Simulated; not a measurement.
# PbRb2Cl6, r2SCAN50: a self-consistent calculation at fixed positions

Program: an electronic-structure code (development build), plane waves with its own PAW datasets. The cell is strained, with displaced atoms. It was generated, and needn't be a real material.

## Input

Lengths are in Å, energies in eV and positions fractional. Keys for the starting density, mixing and convergence are left out.

```yaml
crystal:
  lattice:
    - [-0.166896, 5.433031, 5.377569]
    - [4.986838, -0.151878, 5.362552]
    - [4.748125, 5.179301, 0.086834]
  atoms:
    - { symbol: Pb, position: [0.992993, 0.998394, 0.014388] }
    - { symbol: Rb, position: [0.300133, 0.215314, 0.267053] }
    - { symbol: Rb, position: [0.761024, 0.77172, 0.737076] }
    - { symbol: Cl, position: [0.782095, 0.256947, 0.220742] }
    - { symbol: Cl, position: [0.253764, 0.762568, 0.226268] }
    - { symbol: Cl, position: [0.252435, 0.760198, 0.735877] }
    - { symbol: Cl, position: [0.757254, 0.23981, 0.731075] }
    - { symbol: Cl, position: [0.231758, 0.260054, 0.758096] }
    - { symbol: Cl, position: [0.755078, 0.748111, 0.213975] }
kpoints:
  mp_grid: { grid: [2, 2, 2], shift: [0, 0, 0] }
magnetization:
  spin_polarized: false
scf:
  occupations: { method: fermi_dirac }
hamiltonian:
  pseudopotentials: { kind: paw }
  xc: r2scan50
basis:
  ecutwfc: 500
```

## Result

The hybrid ran on the mesh above. Its free energy and density were then corrected to a 3×3×3 mesh, by adding the change that an r2SCAN run showed between the two meshes.

- Free energy: -24982.7586 eV per cell, -2775.8621 eV per atom (its zero depends on the PAW datasets)
- Valence electrons: 74
- k-points at the start of the run: 8
- Spin: not polarised

Electrons near each atom are the smooth valence density's integral over a sphere (radii in Å: Pb 1.40, Rb 1.40, Cl 1.28). The spheres may overlap, only waves up to 11 Å⁻¹ are summed, and the values aren't ionic charges.

| Atom | Electrons |
|---|---|
| Pb 1 | 11.85 |
| Rb 2 | 7.43 |
| Rb 3 | 7.43 |
| Cl 4 | 6.25 |
| Cl 5 | 6.20 |
| Cl 6 | 6.18 |
| Cl 7 | 6.18 |
| Cl 8 | 6.20 |
| Cl 9 | 6.19 |

Long-wave Fourier components of the smooth valence density, as the integral over the cell of the density times exp(-iG·r), in electrons:

| h k l | d, Å | Re | Im |
|---|---|---|---|
| 1 0 0 | 6.179 | 11.9 | 0.67 |
| 0 1 0 | 6.165 | 14.5 | 0.16 |
| 1 1 1 | 5.915 | 9.69 | -0.56 |
| 0 0 1 | 5.787 | 12.2 | -0.53 |
| 1 0 1 | 5.369 | 9.34 | 2.82 |
| 1 1 0 | 5.325 | 8.79 | 0.12 |
| 0 1 1 | 4.939 | 8.57 | -0.04 |
| 2 1 1 | 3.819 | 9.33 | -6.73 |
| 1 -1 0 | 3.787 | 9.61 | -0.69 |
| 0 1 -1 | 3.744 | 9.75 | 2.08 |
| 1 2 1 | 3.649 | 9.87 | -0.73 |
| 1 0 -1 | 3.595 | 10.2 | 0.39 |
| 1 1 2 | 3.500 | 9.36 | -4.11 |
| 2 0 1 | 3.298 | 11.8 | -1.35 |

This state isn't known to be the ground state.
